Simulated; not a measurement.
# As3GaN, r2SCAN with spin-orbit coupling: a self-consistent calculation at fixed positions

Program: an electronic-structure code (development build), plane waves with its own PAW datasets. The cell is a known structure type with other elements put in, then strained and with its atoms displaced. It was generated, and needn't be a real material.

## Input

Lengths are in Å, energies in eV and positions fractional. Keys for the starting density, mixing and convergence are left out.

```yaml
crystal:
  lattice:
    - [4.591104, -0.119913, -0.107037]
    - [-0.119913, 4.849931, -0.148764]
    - [-0.107037, -0.148764, 4.637265]
  atoms:
    - { symbol: As, position: [0.986015, 0.532987, 0.492642] }
    - { symbol: As, position: [0.531138, 0.998359, 0.472187] }
    - { symbol: As, position: [0.505431, 0.501654, 0.993338] }
    - { symbol: Ga, position: [0.493783, 0.50035, 0.470389] }
    - { symbol: "N", position: [0.953325, 0.987384, 0.015103] }
kpoints:
  mp_grid: { grid: [4, 4, 4], shift: [0.0, 0.5, 0.0] }
magnetization:
  noncollinear: true
  spin_orbit: true
scf:
  occupations: { method: fermi_dirac }
hamiltonian:
  pseudopotentials: { kind: paw_fr }
  xc: r2scan
basis:
  ecutwfc: 500
```

## Result

- Free energy: -18747.5271 eV per cell, -3749.5054 eV per atom (its zero depends on the PAW datasets)
- Energy extrapolated to zero smearing: -18747.4556 eV per cell
- Valence electrons: 63
- k-points at the start of the run: 32
- Spin: spinor wavefunctions, with every site's spin moment under 0.01 μB

Electrons near each atom are the smooth valence density's integral over a sphere (radii in Å: As 1.40, Ga 1.40, N 1.02). The spheres may overlap, only waves up to 11 Å⁻¹ are summed, and the values aren't ionic charges.

| Atom | Electrons |
|---|---|
| As 1 | 13.94 |
| As 2 | 13.77 |
| As 3 | 13.93 |
| Ga 4 | 12.88 |
| N 5 | 4.14 |

Long-wave Fourier components of the smooth valence density, as its integral over the cell times exp(-iG·r), in electrons:

| h k l | d, Å | Re | Im |
|---|---|---|---|
| 0 1 0 | 4.838 | -19.0 | 3.21 |
| 0 0 1 | 4.626 | -18.5 | -4.62 |
| 1 0 0 | 4.583 | -18.8 | 4.71 |
| 0 1 -1 | 3.457 | 2.17 | -1.60 |
| 1 -1 0 | 3.419 | 3.15 | -0.03 |
| 1 0 -1 | 3.338 | 1.45 | -3.56 |
| 1 1 0 | 3.242 | 2.53 | 4.31 |
| 0 1 1 | 3.241 | 2.40 | -2.24 |
| 1 0 1 | 3.179 | 2.21 | 1.10 |
| 1 -1 1 | 2.762 | 22.2 | 1.43 |
| 1 1 -1 | 2.758 | 21.6 | -3.02 |
| 1 -1 -1 | 2.737 | 21.4 | 0.39 |
| 1 1 1 | 2.563 | 21.3 | -1.86 |
| 0 2 0 | 2.419 | 35.3 | -3.07 |

A later search on this cell and these settings reached a lower state, so the state above isn't the ground state.
